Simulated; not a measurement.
# Y2O4Cu2, RPBE +U: a self-consistent calculation at fixed positions

Program: an electronic-structure code (development build), plane waves with its own PAW datasets. The cell is strained, with displaced atoms. It was generated, and needn't be a real material.

## Input

Lengths are in Å, energies in eV and positions fractional. Keys for the starting density, mixing and convergence are left out.

```yaml
crystal:
  lattice:
    - [1.803904, 3.099909, -0.011036]
    - [-1.829943, 3.114943, -0.00512]
    - [-0.019065, -0.030058, 11.6044]
  atoms:
    - { symbol: "Y", position: [0.989814, 0.000285, 0.996468] }
    - { symbol: "Y", position: [0.997213, 0.999018, 0.496227] }
    - { symbol: O, position: [0.3253, 0.338005, 0.08504] }
    - { symbol: O, position: [0.674107, 0.670652, 0.586517] }
    - { symbol: O, position: [0.338363, 0.326871, 0.403257] }
    - { symbol: O, position: [0.6713, 0.638353, 0.911864] }
    - { symbol: Cu, position: [0.333162, 0.322314, 0.248147] }
    - { symbol: Cu, position: [0.678087, 0.669277, 0.746935] }
kpoints:
  mp_grid: { grid: [6, 6, 2], shift: [0.5, 0.0, 0.5] }
magnetization:
  spin_polarized: true
scf:
  occupations: { method: fermi_dirac, width: 0.052 }
hamiltonian:
  pseudopotentials: { kind: paw }
  xc: rpbe
  hubbard:
    projectors: atomic
    sites: [{ species: Cu, l: d, u_eff: 3.8 }]
    double_counting: amf
basis:
  ecutwfc: 420
```

## Result

- Free energy: -23257.5645 eV per cell, -2907.1956 eV per atom (its zero depends on the PAW datasets)
- Energy extrapolated to zero smearing: -23257.5645 eV per cell
- Valence electrons: 84
- k-points at the start of the run: 36
- Spin: collinear, with every site's spin moment under 0.01 μB

Electrons near each atom are the smooth valence density's integral over a sphere (radii in Å: Y 1.40, O 0.95, Cu 1.40). The spheres may overlap, only waves up to 11 Å⁻¹ are summed, and the values aren't ionic charges.

| Atom | Electrons |
|---|---|
| Y 1 | 8.92 |
| Y 2 | 8.86 |
| O 3 | 5.71 |
| O 4 | 5.71 |
| O 5 | 5.73 |
| O 6 | 5.71 |
| Cu 7 | 18.91 |
| Cu 8 | 18.72 |

Long-wave Fourier components of the smooth valence density, as the integral over the cell of the density times exp(-iG·r), in electrons:

| h k l | d, Å | Re | Im |
|---|---|---|---|
| 0 0 1 | 11.604 | 0.08 | -0.25 |
| 0 0 2 | 5.802 | -7.98 | 0.10 |
| 0 0 3 | 3.868 | 1.35 | 0.12 |
| 0 1 0 | 3.148 | -12.6 | -0.78 |
| 1 0 0 | 3.126 | -11.8 | 1.07 |
| 1 1 0 | 3.107 | -14.9 | 0.42 |
| 0 1 1 | 3.039 | -35.0 | -1.88 |
| 0 1 -1 | 3.038 | 33.2 | 0.01 |
| 1 0 -1 | 3.022 | 34.4 | -1.63 |
| 1 0 1 | 3.014 | -34.0 | 0.59 |
| 1 1 -1 | 3.006 | -31.6 | 0.22 |
| 1 1 1 | 2.998 | 32.9 | 0.42 |
| 0 0 4 | 2.901 | 28.0 | 1.76 |
| 0 1 2 | 2.768 | 19.5 | 0.78 |

This state isn't known to be the ground state.
